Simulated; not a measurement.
# LaBRh3, r2SCAN: a self-consistent calculation at fixed positions

Program: an electronic-structure code (development build), plane waves with its own PAW datasets. The cell is a known structure type with other elements put in, then strained and with its atoms displaced. It was generated, and needn't be a real material.

## Input

Lengths are in Å, energies in eV and positions fractional. Keys for the starting density, mixing and convergence are left out.

```yaml
crystal:
  lattice:
    - [4.238367, -0.001756, 0.001572]
    - [-0.001756, 4.236793, -0.000898]
    - [0.001572, -0.000898, 4.2406]
  atoms:
    - { symbol: La, position: [0.990937, 0.999824, 0.000227] }
    - { symbol: B, position: [0.504926, 0.497314, 0.495874] }
    - { symbol: Rh, position: [0.005514, 0.503712, 0.499456] }
    - { symbol: Rh, position: [0.488595, 0.997815, 0.507775] }
    - { symbol: Rh, position: [0.504636, 0.500909, 0.002461] }
kpoints:
  mp_grid: { grid: [4, 4, 4], shift: [0.5, 0.5, 0.0] }
magnetization:
  spin_polarized: false
scf:
  occupations: { method: fermi_dirac, width: 0.0767 }
  lower_state_search: "off"
hamiltonian:
  pseudopotentials: { kind: paw }
  xc: r2scan
basis:
  ecutwfc: 500
```

## Result

- Free energy: -25670.6953 eV per cell, -5134.1391 eV per atom (its zero depends on the PAW datasets)
- Energy extrapolated to zero smearing: -25670.6596 eV per cell
- Valence electrons: 65
- k-points at the start of the run: 32
- Spin: not polarised

Electrons near each atom are the smooth valence density's integral over a sphere (radii in Å: La 1.40, B 1.15, Rh 1.40). The spheres may overlap, only waves up to 11 Å⁻¹ are summed, and the values aren't ionic charges.

| Atom | Electrons |
|---|---|
| La 1 | 8.39 |
| B 2 | 3.30 |
| Rh 3 | 16.50 |
| Rh 4 | 16.50 |
| Rh 5 | 16.50 |

Long-wave Fourier components of the smooth valence density, as its integral over the cell times exp(-iG·r), in electrons:

| h k l | d, Å | Re | Im |
|---|---|---|---|
| 0 0 1 | 4.241 | -8.94 | 0.34 |
| 1 0 0 | 4.238 | -8.96 | -0.61 |
| 0 1 0 | 4.237 | -8.98 | 0.55 |
| 1 0 1 | 2.999 | -5.41 | 1.29 |
| 0 1 -1 | 2.998 | -5.40 | -1.07 |
| 1 -1 0 | 2.998 | -5.44 | -0.60 |
| 1 0 -1 | 2.997 | -5.50 | 2.00 |
| 0 1 1 | 2.997 | -5.42 | 0.46 |
| 1 1 0 | 2.995 | -5.40 | -0.46 |
| 1 -1 1 | 2.449 | 28.0 | -0.18 |
| 1 -1 -1 | 2.447 | 27.9 | 0.95 |
| 1 1 1 | 2.447 | 27.9 | -0.47 |
| 1 1 -1 | 2.446 | 27.8 | 0.66 |
| 0 0 2 | 2.120 | 24.1 | -0.85 |

This state isn't known to be the ground state.
